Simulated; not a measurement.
# Ni2AgCe, r2SCANh: a self-consistent calculation at fixed positions

Program: an electronic-structure code (development build), plane waves with its own PAW datasets. The cell is a known structure type with other elements put in, then strained and with its atoms displaced. It was generated, and needn't be a real material.

## Input

Lengths are in Å, energies in eV and positions fractional. Keys for the starting density, mixing and convergence are left out.

```yaml
crystal:
  lattice:
    - [-0.01192, 3.124331, 3.173478]
    - [3.152511, 0.006917, 3.154641]
    - [3.171112, 3.124095, -0.011685]
  atoms:
    - { symbol: Ni, position: [0.211496, 0.274041, 0.24426], spin: 2.0 }
    - { symbol: Ni, position: [0.727143, 0.766433, 0.761022], spin: 2.0 }
    - { symbol: Ag, position: [0.50898, 0.519958, 0.513092] }
    - { symbol: Ce, position: [0.999344, 0.960045, 0.00219], spin: -1.0 }
kpoints:
  mp_grid: { grid: [3, 3, 3], shift: [0, 0, 0] }
magnetization:
  spin_polarized: true
scf:
  occupations: { method: fermi_dirac }
hamiltonian:
  pseudopotentials: { kind: paw }
  xc: r2scanh
basis:
  ecutwfc: 500
```

## Result

- Free energy: -25880.5245 eV per cell, -6470.1311 eV per atom (its zero depends on the PAW datasets)
- Energy extrapolated to zero smearing: -25880.5084 eV per cell
- Valence electrons: 67
- k-points at the start of the run: 14
- Spin: collinear
- Total spin moment of the cell: about -0.6 μB

Electrons near each atom are the smooth valence density's integral over a sphere (radii in Å: Ni 1.38, Ag 1.40, Ce 1.40). The spheres may overlap, only waves up to 11 Å⁻¹ are summed, and the values aren't ionic charges. The spin moments are the program's own, from other spheres that don't overlap.

| Atom | Electrons | Spin moment, μB |
|---|---|---|
| Ni 1 | 17.86 | 0.11 |
| Ni 2 | 17.83 | 0.12 |
| Ag 3 | 18.37 | 0.00 |
| Ce 4 | 9.60 | -0.72 |

Long-wave Fourier components of the smooth valence density, as its integral over the cell times exp(-iG·r), in electrons:

| h k l | d, Å | Re | Im |
|---|---|---|---|
| 1 0 0 | 3.652 | -6.74 | 1.11 |
| 0 0 1 | 3.652 | -6.59 | 1.07 |
| 1 1 1 | 3.634 | -10.2 | 5.06 |
| 0 1 0 | 3.623 | -8.99 | 3.37 |
| 1 1 0 | 3.170 | -10.3 | -2.95 |
| 0 1 1 | 3.168 | -10.1 | 2.51 |
| 1 0 1 | 3.121 | -9.58 | -6.72 |
| 1 0 -1 | 2.252 | 34.6 | 5.09 |
| 1 2 1 | 2.230 | 33.6 | -4.37 |
| 2 1 1 | 2.226 | 33.3 | 2.97 |
| 1 1 2 | 2.225 | 33.8 | -2.00 |
| 0 1 -1 | 2.221 | 34.3 | -2.36 |
| 1 -1 0 | 2.221 | 33.3 | 7.29 |
| 2 1 0 | 1.915 | -7.92 | 1.80 |

This state isn't known to be the ground state. A hybrid can settle in a wrong state on a partly filled d or f shell, so these values are doubtful.
